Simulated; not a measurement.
# ReBr6K2, a composed functional: a self-consistent calculation at fixed positions

Program: an electronic-structure code (development build), plane waves with its own PAW datasets. The cell matches entry 4124686 of the Crystallography Open Database, at 1.032 times its volume per atom.

## Input

Lengths are in Å, energies in eV and positions fractional. Keys for the starting density, mixing and convergence are left out.

```yaml
crystal:
  lattice:
    - [0.0, 5.27713624, 5.27713624]
    - [5.27713624, 0.0, 5.27713624]
    - [5.27713624, 5.27713624, 0.0]
  atoms:
    - { symbol: Re, position: [0.0, 0.0, 0.0] }
    - { symbol: Br, position: [0.761, 0.239, 0.239] }
    - { symbol: Br, position: [0.239, 0.761, 0.239] }
    - { symbol: Br, position: [0.239, 0.761, 0.761] }
    - { symbol: Br, position: [0.761, 0.239, 0.761] }
    - { symbol: Br, position: [0.239, 0.239, 0.761] }
    - { symbol: Br, position: [0.761, 0.761, 0.239] }
    - { symbol: K, position: [0.25, 0.25, 0.25] }
    - { symbol: K, position: [0.75, 0.75, 0.75] }
kpoints:
  mp_grid: { grid: [3, 3, 3], shift: [0.0, 0.0, 0.0] }
magnetization:
  spin_polarized: false
scf:
  occupations: { method: fermi_dirac, width: 0.126 }
  lower_state_search: "off"
hamiltonian:
  pseudopotentials: { kind: paw }
  xc:
    exchange: { pbe: { weight: 1.0, kappa: 1.044, mu: 0.2446 } }
    correlation: lyp
basis:
  ecutwfc: 420
```

## Result

- Free energy: -30800.9680 eV per cell, -3422.3298 eV per atom (its zero depends on the PAW datasets)
- Energy extrapolated to zero smearing: -30800.7558 eV per cell
- Valence electrons: 75
- k-points at the start of the run: 4
- Spin: not polarised

Electrons near each atom are the smooth valence density's integral over a sphere (radii in Å: Re 1.40, Br 1.40, K 1.40). The spheres may overlap, only waves up to 11 Å⁻¹ are summed, and the values aren't ionic charges.

| Atom | Electrons |
|---|---|
| Re 1 | 13.48 |
| Br 2 | 6.12 |
| Br 3 | 6.12 |
| Br 4 | 6.12 |
| Br 5 | 6.12 |
| Br 6 | 6.12 |
| Br 7 | 6.12 |
| K 8 | 7.78 |
| K 9 | 7.78 |

Long-wave Fourier components of the smooth valence density, as its integral over the cell times exp(-iG·r), in electrons:

| h k l | d, Å | Re | Im |
|---|---|---|---|
| 0 1 0 | 6.093 | 15.0 | 0.00 |
| 1 0 0 | 6.093 | 15.0 | 0.00 |
| 0 0 1 | 6.093 | 15.0 | 0.00 |
| 1 1 1 | 6.093 | 15.0 | 0.00 |
| 0 1 1 | 5.277 | 8.54 | 0.00 |
| 1 0 1 | 5.277 | 8.54 | 0.00 |
| 1 1 0 | 5.277 | 8.54 | 0.00 |
| 1 -1 0 | 3.732 | 13.8 | 0.00 |
| 1 2 1 | 3.732 | 13.8 | 0.00 |
| 2 1 1 | 3.732 | 13.8 | 0.00 |
| 0 1 -1 | 3.732 | 13.8 | 0.00 |
| 1 0 -1 | 3.732 | 13.8 | 0.00 |
| 1 1 2 | 3.732 | 13.8 | 0.00 |
| 0 2 1 | 3.182 | 8.21 | 0.00 |

This state isn't known to be the ground state.
